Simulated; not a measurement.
# HgC4F6, r2SCAN: a self-consistent calculation at fixed positions

Program: an electronic-structure code (development build), plane waves with its own PAW datasets. The cell is strained, with displaced atoms. It was generated, and needn't be a real material.

## Input

Lengths are in Å, energies in eV and positions fractional. Keys for the starting density, mixing and convergence are left out.

```yaml
crystal:
  lattice:
    - [5.142315, -0.030536, 0.007343]
    - [-1.78881, 5.475209, 0.022232]
    - [-2.172307, -2.292936, 5.703994]
  atoms:
    - { symbol: Hg, position: [0.00063, 0.996667, 0.997464] }
    - { symbol: C, position: [0.212314, 0.126105, 0.809314] }
    - { symbol: C, position: [0.792268, 0.872686, 0.188276] }
    - { symbol: F, position: [0.382917, 0.015473, 0.742756] }
    - { symbol: F, position: [0.616676, 0.987347, 0.258052] }
    - { symbol: C, position: [0.19371, 0.324975, 0.739618] }
    - { symbol: C, position: [0.804364, 0.669289, 0.260538] }
    - { symbol: F, position: [0.329036, 0.40998, 0.622167] }
    - { symbol: F, position: [0.666273, 0.588312, 0.383805] }
    - { symbol: F, position: [0.03025, 0.458831, 0.777385] }
    - { symbol: F, position: [0.970495, 0.537725, 0.21276] }
kpoints:
  mp_grid: { grid: [4, 4, 3], shift: [0.0, 0.0, 0.0] }
magnetization:
  spin_polarized: false
scf:
  occupations: { method: tetrahedron }
  lower_state_search: "off"
hamiltonian:
  pseudopotentials: { kind: paw }
  xc: r2scan
basis:
  ecutwfc: 500
```

## Result

- Free energy: -19684.9055 eV per cell, -1789.5369 eV per atom (its zero depends on the PAW datasets)
- Valence electrons: 78
- k-points at the start of the run: 26
- Spin: not polarised

Electrons near each atom are the smooth valence density's integral over a sphere (radii in Å: Hg 1.40, C 1.06, F 0.96). The spheres may overlap, only waves up to 11 Å⁻¹ are summed, and the values aren't ionic charges.

| Atom | Electrons |
|---|---|
| Hg 1 | 18.90 |
| C 2 | 4.81 |
| C 3 | 4.60 |
| F 4 | 6.85 |
| F 5 | 6.80 |
| C 6 | 5.58 |
| C 7 | 5.28 |
| F 8 | 6.94 |
| F 9 | 6.89 |
| F 10 | 6.85 |
| F 11 | 6.82 |

Long-wave Fourier components of the smooth valence density, as its integral over the cell times exp(-iG·r), in electrons:

| h k l | d, Å | Re | Im |
|---|---|---|---|
| 0 0 1 | 5.718 | 11.8 | 0.56 |
| 0 1 0 | 5.076 | 7.90 | 0.00 |
| 0 1 -1 | 4.774 | 4.57 | 0.20 |
| 1 0 -1 | 4.575 | -5.22 | -0.40 |
| 1 0 0 | 4.393 | 16.1 | -0.21 |
| 1 -1 0 | 4.366 | 16.1 | -0.36 |
| 1 -1 -1 | 3.677 | 8.05 | -0.96 |
| 1 -1 1 | 3.294 | 4.83 | -0.06 |
| 0 1 1 | 3.246 | 33.8 | 0.47 |
| 1 1 -1 | 3.175 | 7.83 | 0.52 |
| 1 0 -2 | 3.087 | 14.8 | 0.88 |
| 0 1 -2 | 3.013 | 13.2 | -0.22 |
| 1 0 1 | 2.923 | 41.8 | 0.22 |
| 0 0 2 | 2.859 | -14.1 | -0.23 |

This state isn't known to be the ground state.
